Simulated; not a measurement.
# Tb2Mn2Si2, PBE: a self-consistent calculation at fixed positions

Program: an electronic-structure code (development build), plane waves with its own PAW datasets. The cell is strained, with displaced atoms. It was generated, and needn't be a real material.

## Input

Lengths are in Å, energies in eV and positions fractional. Keys for the starting density, mixing and convergence are left out.

```yaml
crystal:
  lattice:
    - [3.894435, -0.055251, -0.040096]
    - [-0.055251, 4.003949, 0.051979]
    - [-0.071367, 0.092517, 7.119333]
  atoms:
    - { symbol: Tb, position: [0.994185, 0.513897, 0.644402] }
    - { symbol: Tb, position: [0.470017, 0.999834, 0.326785] }
    - { symbol: Mn, position: [0.077789, 0.991567, 0.981956] }
    - { symbol: Mn, position: [0.44268, 0.539311, 0.016583] }
    - { symbol: Si, position: [0.008248, 0.501201, 0.234456] }
    - { symbol: Si, position: [0.490032, 0.021627, 0.800856] }
kpoints:
  mp_grid: { grid: [5, 5, 3], shift: [0.0, 0.0, 0.5] }
magnetization:
  spin_polarized: false
scf:
  occupations: { method: fermi_dirac }
  lower_state_search: "off"
hamiltonian:
  pseudopotentials: { kind: paw }
  xc: pbe
basis:
  ecutwfc: 420
```

## Result

- Free energy: -28948.1334 eV per cell, -4824.6889 eV per atom (its zero depends on the PAW datasets)
- Energy extrapolated to zero smearing: -28947.2887 eV per cell
- Valence electrons: 76
- k-points at the start of the run: 38
- Spin: not polarised

Electrons near each atom are the smooth valence density's integral over a sphere (radii in Å: Tb 1.40, Mn 1.40, Si 1.40). The spheres may overlap, only waves up to 11 Å⁻¹ are summed, and the values aren't ionic charges.

| Atom | Electrons |
|---|---|
| Tb 1 | 16.92 |
| Tb 2 | 17.02 |
| Mn 3 | 14.89 |
| Mn 4 | 14.77 |
| Si 5 | 3.57 |
| Si 6 | 3.78 |

Long-wave Fourier components of the smooth valence density, as its integral over the cell times exp(-iG·r), in electrons:

| h k l | d, Å | Re | Im |
|---|---|---|---|
| 0 0 1 | 7.117 | 10.7 | -1.72 |
| 0 1 0 | 4.002 | 0.39 | 4.57 |
| 1 0 0 | 3.893 | -0.39 | -12.2 |
| 0 0 2 | 3.558 | 8.60 | -0.99 |
| 0 1 1 | 3.527 | 2.22 | -13.5 |
| 0 1 -1 | 3.451 | 3.04 | 18.6 |
| 1 0 -1 | 3.444 | -0.71 | -29.0 |
| 1 0 1 | 3.387 | -5.28 | 11.9 |
| 1 -1 0 | 2.830 | -6.97 | -3.06 |
| 1 1 0 | 2.753 | -4.48 | -4.44 |
| 0 1 2 | 2.693 | -1.81 | 26.4 |
| 1 -1 -1 | 2.659 | 26.3 | 1.09 |
| 1 0 -2 | 2.653 | 0.32 | 8.75 |
| 0 1 -2 | 2.626 | -4.35 | -20.6 |

This state isn't known to be the ground state.
